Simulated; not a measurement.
# KO3H3, r2SCAN: a self-consistent calculation at fixed positions

Program: an electronic-structure code (development build), plane waves with its own PAW datasets. The system is an isolated atom, molecule or cluster in a periodic box.

## Input

Lengths are in Å, energies in eV and positions fractional. Keys for the starting density, mixing and convergence are left out.

```yaml
crystal:
  lattice:
    - [13.033163, 0.0, 0.0]
    - [0.0, 12.144751, 0.0]
    - [0.0, 0.0, 12.854103]
  atoms:
    - { symbol: K, position: [0.446307722, 0.553957734, 0.541368086], spin: 2.0 }
    - { symbol: O, position: [0.32112456, 0.585065722, 0.369100873], spin: 0.0 }
    - { symbol: H, position: [0.347348867, 0.538235132, 0.311042348], spin: 0.0 }
    - { symbol: O, position: [0.618469264, 0.661793996, 0.565145299], spin: 0.0 }
    - { symbol: H, position: [0.67887544, 0.627852718, 0.538446475], spin: 0.0 }
    - { symbol: O, position: [0.379514522, 0.413454159, 0.688957652], spin: 0.0 }
    - { symbol: H, position: [0.402194361, 0.338206004, 0.67930711], spin: 0.0 }
kpoints:
  mp_grid: { grid: [1, 1, 1], shift: [0.0, 0.0, 0.0] }
magnetization:
  spin_polarized: true
scf:
  occupations: { method: fermi_dirac }
hamiltonian:
  pseudopotentials: { kind: paw }
  xc: r2scan
basis:
  ecutwfc: 500
```

## Result

- Free energy: -3290.9685 eV per cell, -470.1384 eV per atom (its zero depends on the PAW datasets)
- Energy extrapolated to zero smearing: -3290.8738 eV per cell
- Valence electrons: 30
- k-points at the start of the run: 1
- Spin: collinear
- Total spin moment of the cell: about 0.6 μB

Electrons near each atom are the smooth valence density's integral over a sphere (radii in Å: K 1.40, O 0.95, H 0.66). The spheres may overlap, only waves up to 11 Å⁻¹ are summed, and the values aren't ionic charges. The spin moments are the program's own, from other spheres that don't overlap.

| Atom | Electrons | Spin moment, μB |
|---|---|---|
| K 1 | 7.82 | 0.00 |
| O 2 | 5.58 | -0.24 |
| H 3 | 0.98 | 0.01 |
| O 4 | 5.65 | 0.20 |
| H 5 | 1.10 | 0.00 |
| O 6 | 5.62 | 0.22 |
| H 7 | 1.06 | 0.00 |

Long-wave Fourier components of the smooth valence density, as its integral over the cell times exp(-iG·r), in electrons:

| h k l | d, Å | Re | Im |
|---|---|---|---|
| 1 0 0 | 13.033 | -21.0 | -8.79 |
| 0 0 1 | 12.854 | -21.6 | 6.01 |
| 0 1 0 | 12.145 | -23.4 | 8.11 |
| 1 0 1 | 9.152 | 14.1 | -2.39 |
| 1 0 -1 | 9.152 | 17.1 | 9.98 |
| 1 1 0 | 8.885 | 13.7 | 3.83 |
| 1 -1 0 | 8.885 | 19.2 | 14.2 |
| 0 1 1 | 8.828 | 19.7 | -12.7 |
| 0 1 -1 | 8.828 | 13.5 | -4.56 |
| 1 1 1 | 7.309 | -10.9 | -0.12 |
| 1 1 -1 | 7.309 | -9.65 | 2.47 |
| 1 -1 1 | 7.309 | -11.8 | -0.31 |
| 1 -1 -1 | 7.309 | -16.2 | -20.9 |
| 2 0 0 | 6.517 | 2.47 | 9.95 |

A later search on this cell and these settings reached a lower state, so the state above isn't the ground state.
